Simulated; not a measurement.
# K2Al2F8, a composed functional: a self-consistent calculation at fixed positions

Program: an electronic-structure code (development build), plane waves with its own PAW datasets. The cell matches entry 1000125 of the Crystallography Open Database, at 1.026 times its volume per atom.

## Input

Lengths are in Å, energies in eV and positions fractional. Keys for the starting density, mixing and convergence are left out.

```yaml
crystal:
  lattice:
    - [5.086416, 0.0, 0.0]
    - [0.0, 5.086416, 0.0]
    - [0.0, 0.0, 6.21014]
  atoms:
    - { symbol: K, position: [0.0, 0.5, 0.5] }
    - { symbol: K, position: [0.5, 0.0, 0.5] }
    - { symbol: Al, position: [0.0, 0.0, 0.0] }
    - { symbol: Al, position: [0.5, 0.5, 0.0] }
    - { symbol: F, position: [0.0, 0.0, 0.283] }
    - { symbol: F, position: [0.5, 0.5, 0.717] }
    - { symbol: F, position: [0.0, 0.0, 0.717] }
    - { symbol: F, position: [0.5, 0.5, 0.283] }
    - { symbol: F, position: [0.2984, 0.7984, 0.0] }
    - { symbol: F, position: [0.2016, 0.2984, 0.0] }
    - { symbol: F, position: [0.7016, 0.2016, 0.0] }
    - { symbol: F, position: [0.7984, 0.7016, 0.0] }
kpoints:
  mp_grid: { grid: [4, 4, 3], shift: [0.0, 0.0, 0.5] }
magnetization:
  spin_polarized: false
scf:
  occupations: { method: fermi_dirac, width: 0.0322 }
  lower_state_search: "off"
hamiltonian:
  pseudopotentials: { kind: paw }
  xc: { exchange: slater, correlation: lda }
basis:
  ecutwfc: 420
```

## Result

- Free energy: -10386.9210 eV per cell, -865.5768 eV per atom (its zero depends on the PAW datasets)
- Energy extrapolated to zero smearing: -10386.9210 eV per cell
- Valence electrons: 80
- k-points at the start of the run: 12
- Spin: not polarised

Electrons near each atom are the smooth valence density's integral over a sphere (radii in Å: K 1.40, Al 1.40, F 0.96). The spheres may overlap, only waves up to 11 Å⁻¹ are summed, and the values aren't ionic charges.

| Atom | Electrons |
|---|---|
| K 1 | 7.79 |
| K 2 | 7.79 |
| Al 3 | 4.76 |
| Al 4 | 4.76 |
| F 5 | 6.74 |
| F 6 | 6.74 |
| F 7 | 6.74 |
| F 8 | 6.74 |
| F 9 | 6.79 |
| F 10 | 6.79 |
| F 11 | 6.79 |
| F 12 | 6.79 |

Long-wave Fourier components of the smooth valence density, as its integral over the cell times exp(-iG·r), in electrons:

| h k l | d, Å | Re | Im |
|---|---|---|---|
| 0 0 1 | 6.210 | 9.80 | 0.00 |
| 1 1 0 | 3.597 | 11.7 | 0.00 |
| 1 -1 0 | 3.597 | 11.7 | 0.00 |
| 1 1 1 | 3.112 | 4.67 | 0.00 |
| 1 1 -1 | 3.112 | 4.67 | 0.00 |
| 1 -1 1 | 3.112 | 4.67 | 0.00 |
| 1 -1 -1 | 3.112 | 4.67 | 0.00 |
| 0 0 2 | 3.105 | 13.0 | 0.00 |
| 0 2 0 | 2.543 | 12.4 | 0.00 |
| 2 0 0 | 2.543 | 12.4 | 0.00 |
| 0 2 1 | 2.353 | -26.7 | 0.00 |
| 0 2 -1 | 2.353 | -26.7 | 0.00 |
| 2 0 1 | 2.353 | -26.7 | 0.00 |
| 2 0 -1 | 2.353 | -26.7 | 0.00 |

This state isn't known to be the ground state.
